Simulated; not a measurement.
# Ni4C4O12, PBE +U: a self-consistent calculation at fixed positions

Program: an electronic-structure code (development build), plane waves with its own PAW datasets. The cell is a known structure type with other elements put in, at an estimated volume. It was generated, and needn't be a real material.

## Input

Lengths are in Å, energies in eV and positions fractional. Keys for the starting density, mixing and convergence are left out.

```yaml
crystal:
  lattice:
    - [2.34931691, 1.35637874, 5.14091709]
    - [-2.3493159, 4.06913723, 0.0]
    - [7.04794872, -1.35637874, -5.14091709]
  atoms:
    - { symbol: Ni, position: [0.0, 0.0, 0.0], spin: 2.0 }
    - { symbol: Ni, position: [0.5, 0.0, 0.5], spin: 2.0 }
    - { symbol: Ni, position: [0.0, 0.5, 0.5], spin: -2.0 }
    - { symbol: Ni, position: [0.5, 0.5, 0.0], spin: -2.0 }
    - { symbol: C, position: [0.0, 0.75, 0.25] }
    - { symbol: C, position: [0.5, 0.75, 0.75] }
    - { symbol: C, position: [0.0, 0.25, 0.75] }
    - { symbol: C, position: [0.5, 0.25, 0.25] }
    - { symbol: O, position: [0.137135, 0.75, 0.387135] }
    - { symbol: O, position: [0.637135, 0.75, 0.887135] }
    - { symbol: O, position: [0.0, 0.02427, 0.25] }
    - { symbol: O, position: [0.5, 0.02427, 0.75] }
    - { symbol: O, position: [0.362865, 0.47573, 0.612865] }
    - { symbol: O, position: [0.862865, 0.47573, 0.112865] }
    - { symbol: O, position: [0.362865, 0.25, 0.112865] }
    - { symbol: O, position: [0.862865, 0.25, 0.612865] }
    - { symbol: O, position: [0.0, 0.97573, 0.75] }
    - { symbol: O, position: [0.5, 0.97573, 0.25] }
    - { symbol: O, position: [0.137135, 0.52427, 0.887135] }
    - { symbol: O, position: [0.637135, 0.52427, 0.387135] }
kpoints:
  mp_grid: { grid: [3, 5, 3], shift: [0.0, 0.0, 0.5] }
magnetization:
  spin_polarized: true
scf:
  occupations: { method: fermi_dirac }
hamiltonian:
  pseudopotentials: { kind: paw }
  xc: pbe
  hubbard:
    projectors: all-electron-ortho-atomic
    sites: [{ species: Ni, l: d, u_eff: 1.7 }]
basis:
  ecutwfc: 420
```

## Result

- Free energy: -31162.8999 eV per cell, -1558.1450 eV per atom (its zero depends on the PAW datasets)
- Energy extrapolated to zero smearing: -31162.8999 eV per cell
- Valence electrons: 160
- k-points at the start of the run: 23
- Spin: collinear
- Total spin moment of the cell: about 0.0 μB

Electrons near each atom are the smooth valence density's integral over a sphere (radii in Å: Ni 1.38, C 1.06, O 0.95). The spheres may overlap, only waves up to 11 Å⁻¹ are summed, and the values aren't ionic charges. The spin moments are the program's own, from other spheres that don't overlap.

| Atom | Electrons | Spin moment, μB |
|---|---|---|
| Ni 1 | 17.24 | 1.63 |
| Ni 2 | 17.24 | 1.63 |
| Ni 3 | 17.24 | -1.63 |
| Ni 4 | 17.24 | -1.63 |
| C 5 | 5.93 | 0.00 |
| C 6 | 5.93 | 0.00 |
| C 7 | 5.93 | 0.00 |
| C 8 | 5.93 | 0.00 |
| O 9 | 5.94 | 0.00 |
| O 10 | 5.94 | 0.00 |
| O 11 | 5.94 | 0.00 |
| O 12 | 5.94 | 0.00 |
| O 13 | 5.94 | 0.00 |
| O 14 | 5.94 | 0.00 |
| O 15 | 5.94 | 0.00 |
| O 16 | 5.94 | 0.00 |
| O 17 | 5.94 | 0.00 |
| O 18 | 5.94 | 0.00 |
| O 19 | 5.94 | 0.00 |
| O 20 | 5.94 | 0.00 |

Long-wave Fourier components of the smooth valence density, as its integral over the cell times exp(-iG·r), in electrons:

| h k l | d, Å | Re | Im |
|---|---|---|---|
| 1 1 -1 | 3.599 | 34.6 | 0.00 |
| 0 0 2 | 3.599 | 34.6 | 0.00 |
| 1 -1 1 | 3.599 | 34.6 | 0.00 |
| 1 -1 -1 | 2.799 | 71.0 | 0.00 |
| 2 0 0 | 2.799 | 71.0 | 0.00 |
| 1 1 -3 | 2.799 | 71.0 | 0.00 |
| 2 0 -2 | 2.571 | -4.78 | 0.00 |
| 1 1 1 | 2.349 | 34.4 | 0.00 |
| 0 2 -2 | 2.349 | 34.4 | 0.00 |
| 1 -1 3 | 2.349 | 34.4 | 0.00 |
| 0 1 2 | 2.137 | -29.9 | 0.00 |
| 2 1 0 | 2.137 | 29.9 | 0.00 |
| 1 -2 1 | 2.137 | 29.9 | 0.00 |
| 1 2 -3 | 2.137 | -29.9 | 0.00 |

This state isn't known to be the ground state.
